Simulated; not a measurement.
# Hf2Cl7F, a composed functional: a self-consistent calculation at fixed positions

Program: an electronic-structure code (development build), plane waves with its own PAW datasets. The cell is a crystal's, with a point defect. It was generated, and needn't be a real material.

## Input

Lengths are in Å, energies in eV and positions fractional. Keys for the starting density, mixing and convergence are left out.

```yaml
crystal:
  lattice:
    - [6.358537, -0.048285, -0.118695]
    - [-0.056299, 7.591519, 0.079709]
    - [-2.143669, 0.078766, 5.876609]
  atoms:
    - { symbol: Hf, position: [0.505627, 0.344959, 0.250673] }
    - { symbol: Hf, position: [0.492642, 0.671773, 0.742701] }
    - { symbol: Cl, position: [0.271848, 0.618818, 0.006669] }
    - { symbol: Cl, position: [0.719667, 0.593818, 0.487033] }
    - { symbol: Cl, position: [0.723365, 0.411458, 0.990575] }
    - { symbol: Cl, position: [0.265908, 0.386889, 0.487644] }
    - { symbol: F, position: [0.255919, 0.133498, 0.033224] }
    - { symbol: Cl, position: [0.739922, 0.153484, 0.453267] }
    - { symbol: Cl, position: [0.76599, 0.858003, 0.990127] }
    - { symbol: Cl, position: [0.260261, 0.86699, 0.51901] }
kpoints:
  mp_grid: { grid: [3, 3, 3], shift: [0.5, 0.0, 0.0] }
magnetization:
  spin_polarized: false
scf:
  occupations: { method: fermi_dirac }
  lower_state_search: "off"
hamiltonian:
  pseudopotentials: { kind: paw }
  xc: { exchange: r2scan, correlation: pbe }
total_charge: -2
basis:
  ecutwfc: 500
```

## Result

- Free energy: -39862.7930 eV per cell, -3986.2793 eV per atom (its zero depends on the PAW datasets)
- Energy extrapolated to zero smearing: -39862.6414 eV per cell
- Valence electrons: 110
- k-points at the start of the run: 14
- Spin: not polarised

Electrons near each atom are the smooth valence density's integral over a sphere (radii in Å: Hf 1.40, Cl 1.28, F 0.96). The spheres may overlap, only waves up to 11 Å⁻¹ are summed, and the values aren't ionic charges.

| Atom | Electrons |
|---|---|
| Hf 1 | 24.24 |
| Hf 2 | 24.25 |
| Cl 3 | 6.35 |
| Cl 4 | 6.38 |
| Cl 5 | 6.38 |
| Cl 6 | 6.34 |
| F 7 | 6.70 |
| Cl 8 | 6.51 |
| Cl 9 | 6.36 |
| Cl 10 | 6.45 |

Long-wave Fourier components of the smooth valence density, as its integral over the cell times exp(-iG·r), in electrons:

| h k l | d, Å | Re | Im |
|---|---|---|---|
| 0 1 0 | 7.590 | -28.4 | 1.00 |
| 1 0 0 | 5.933 | -49.6 | -1.20 |
| 0 0 1 | 5.835 | -0.03 | -2.85 |
| 1 0 -1 | 5.200 | 0.23 | -0.84 |
| 1 -1 0 | 4.689 | 23.6 | -1.65 |
| 0 1 1 | 4.673 | -37.4 | 1.64 |
| 1 1 0 | 4.659 | 25.2 | -3.30 |
| 0 1 -1 | 4.580 | 40.8 | -1.16 |
| 1 -1 -1 | 4.339 | 40.4 | 0.43 |
| 1 1 -1 | 4.241 | -39.1 | 1.91 |
| 0 2 0 | 3.795 | -17.2 | 0.42 |
| 1 0 1 | 3.567 | 3.20 | -1.08 |
| 1 1 1 | 3.239 | 26.6 | -0.87 |
| 1 -1 1 | 3.217 | -27.5 | -4.57 |

This state isn't known to be the ground state.
